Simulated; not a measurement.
# Fe2F4, r2SCAN: a self-consistent calculation at fixed positions

Program: an electronic-structure code (development build), plane waves with its own PAW datasets. The cell is a known structure type with other elements put in, at an estimated volume. It was generated, and needn't be a real material.

## Input

Lengths are in Å, energies in eV and positions fractional. Keys for the starting density, mixing and convergence are left out.

```yaml
crystal:
  lattice:
    - [4.9059284, 0.0, 0.0]
    - [0.0, 4.9059284, 0.0]
    - [0.0, 0.0, 3.22492026]
  atoms:
    - { symbol: Fe, position: [0.0, 0.0, 0.0], spin: 4.0 }
    - { symbol: Fe, position: [0.5, 0.5, 0.5], spin: -4.0 }
    - { symbol: F, position: [0.304, 0.304, 0.0] }
    - { symbol: F, position: [0.696, 0.696, 0.0] }
    - { symbol: F, position: [0.804, 0.196, 0.5] }
    - { symbol: F, position: [0.196, 0.804, 0.5] }
kpoints:
  mp_grid: { grid: [4, 4, 6], shift: [0.0, 0.0, 0.0] }
magnetization:
  spin_polarized: true
scf:
  occupations: { method: fermi_dirac }
hamiltonian:
  pseudopotentials: { kind: paw }
  xc: r2scan
basis:
  ecutwfc: 500
```

## Result

- Free energy: -12213.2079 eV per cell, -2035.5347 eV per atom (its zero depends on the PAW datasets)
- Energy extrapolated to zero smearing: -12213.2047 eV per cell
- Valence electrons: 60
- k-points at the start of the run: 28
- Spin: collinear
- Total spin moment of the cell: about 0.0 μB

Electrons near each atom are the smooth valence density's integral over a sphere (radii in Å: Fe 1.40, F 0.96). The spheres may overlap, only waves up to 11 Å⁻¹ are summed, and the values aren't ionic charges. The spin moments are the program's own, from other spheres that don't overlap.

| Atom | Electrons | Spin moment, μB |
|---|---|---|
| Fe 1 | 15.15 | 3.49 |
| Fe 2 | 15.15 | -3.49 |
| F 3 | 6.75 | -0.02 |
| F 4 | 6.75 | -0.02 |
| F 5 | 6.75 | 0.02 |
| F 6 | 6.75 | 0.02 |

Long-wave Fourier components of the smooth valence density, as its integral over the cell times exp(-iG·r), in electrons:

| h k l | d, Å | Re | Im |
|---|---|---|---|
| 1 1 0 | 3.469 | 26.7 | 0.00 |
| 1 -1 0 | 3.469 | 26.7 | 0.00 |
| 0 1 1 | 2.695 | 14.4 | 0.00 |
| 0 1 -1 | 2.695 | 14.4 | 0.00 |
| 1 0 1 | 2.695 | 14.4 | 0.00 |
| 1 0 -1 | 2.695 | 14.4 | 0.00 |
| 0 2 0 | 2.453 | 5.06 | 0.00 |
| 2 0 0 | 2.453 | 5.06 | 0.00 |
| 1 1 1 | 2.362 | -16.6 | 0.00 |
| 1 1 -1 | 2.362 | -16.6 | 0.00 |
| 1 -1 1 | 2.362 | 16.6 | 0.00 |
| 1 -1 -1 | 2.362 | 16.6 | 0.00 |
| 1 2 0 | 2.194 | 10.6 | 0.00 |
| 1 -2 0 | 2.194 | -10.6 | 0.00 |

This state isn't known to be the ground state.
